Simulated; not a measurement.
# Ba2BiLuO6, PBEsol: a self-consistent calculation at fixed positions

Program: an electronic-structure code (development build), plane waves with its own PAW datasets. The cell is a known structure type with other elements put in, at an estimated volume. It was generated, and needn't be a real material.

## Input

Lengths are in Å, energies in eV and positions fractional. Keys for the starting density, mixing and convergence are left out.

```yaml
crystal:
  lattice:
    - [0.0, 4.224361, 4.224361]
    - [4.224361, 0.0, 4.224361]
    - [4.224361, 4.224361, 0.0]
  atoms:
    - { symbol: Ba, position: [0.25, 0.25, 0.25] }
    - { symbol: Ba, position: [0.75, 0.75, 0.75] }
    - { symbol: Bi, position: [0.0, 0.0, 0.0] }
    - { symbol: Lu, position: [0.5, 0.5, 0.5] }
    - { symbol: O, position: [0.754, 0.246, 0.246] }
    - { symbol: O, position: [0.246, 0.754, 0.246] }
    - { symbol: O, position: [0.246, 0.754, 0.754] }
    - { symbol: O, position: [0.754, 0.246, 0.754] }
    - { symbol: O, position: [0.246, 0.246, 0.754] }
    - { symbol: O, position: [0.754, 0.754, 0.246] }
kpoints:
  mp_grid: { grid: [4, 4, 4], shift: [0.0, 0.0, 0.0] }
magnetization:
  spin_polarized: false
scf:
  occupations: { method: fermi_dirac, width: 0.0373 }
  lower_state_search: "off"
hamiltonian:
  pseudopotentials: { kind: paw }
  xc: pbesol
basis:
  ecutwfc: 420
```

## Result

- Free energy: -41953.4417 eV per cell, -4195.3442 eV per atom (its zero depends on the PAW datasets)
- Energy extrapolated to zero smearing: -41953.4417 eV per cell
- Valence electrons: 96
- k-points at the start of the run: 8
- Spin: not polarised

Electrons near each atom are the smooth valence density's integral over a sphere (radii in Å: Ba 1.40, Bi 1.40, Lu 1.40, O 0.95). The spheres may overlap, only waves up to 11 Å⁻¹ are summed, and the values aren't ionic charges.

| Atom | Electrons |
|---|---|
| Ba 1 | 7.37 |
| Ba 2 | 7.37 |
| Bi 3 | 13.35 |
| Lu 4 | 23.41 |
| O 5 | 5.68 |
| O 6 | 5.68 |
| O 7 | 5.68 |
| O 8 | 5.68 |
| O 9 | 5.68 |
| O 10 | 5.68 |

Long-wave Fourier components of the smooth valence density, as its integral over the cell times exp(-iG·r), in electrons:

| h k l | d, Å | Re | Im |
|---|---|---|---|
| 0 0 1 | 4.878 | -9.11 | 0.00 |
| 0 1 0 | 4.878 | -9.11 | 0.00 |
| 1 0 0 | 4.878 | -9.11 | 0.00 |
| 1 1 1 | 4.878 | -9.11 | 0.00 |
| 0 1 1 | 4.224 | 29.9 | 0.00 |
| 1 0 1 | 4.224 | 29.9 | 0.00 |
| 1 1 0 | 4.224 | 29.9 | 0.00 |
| 1 2 1 | 2.987 | 22.7 | 0.00 |
| 2 1 1 | 2.987 | 22.7 | 0.00 |
| 0 1 -1 | 2.987 | 22.7 | 0.00 |
| 1 0 -1 | 2.987 | 22.7 | 0.00 |
| 1 1 2 | 2.987 | 22.7 | 0.00 |
| 1 -1 0 | 2.987 | 22.7 | 0.00 |
| 0 1 2 | 2.547 | -9.25 | 0.00 |

This state isn't known to be the ground state.
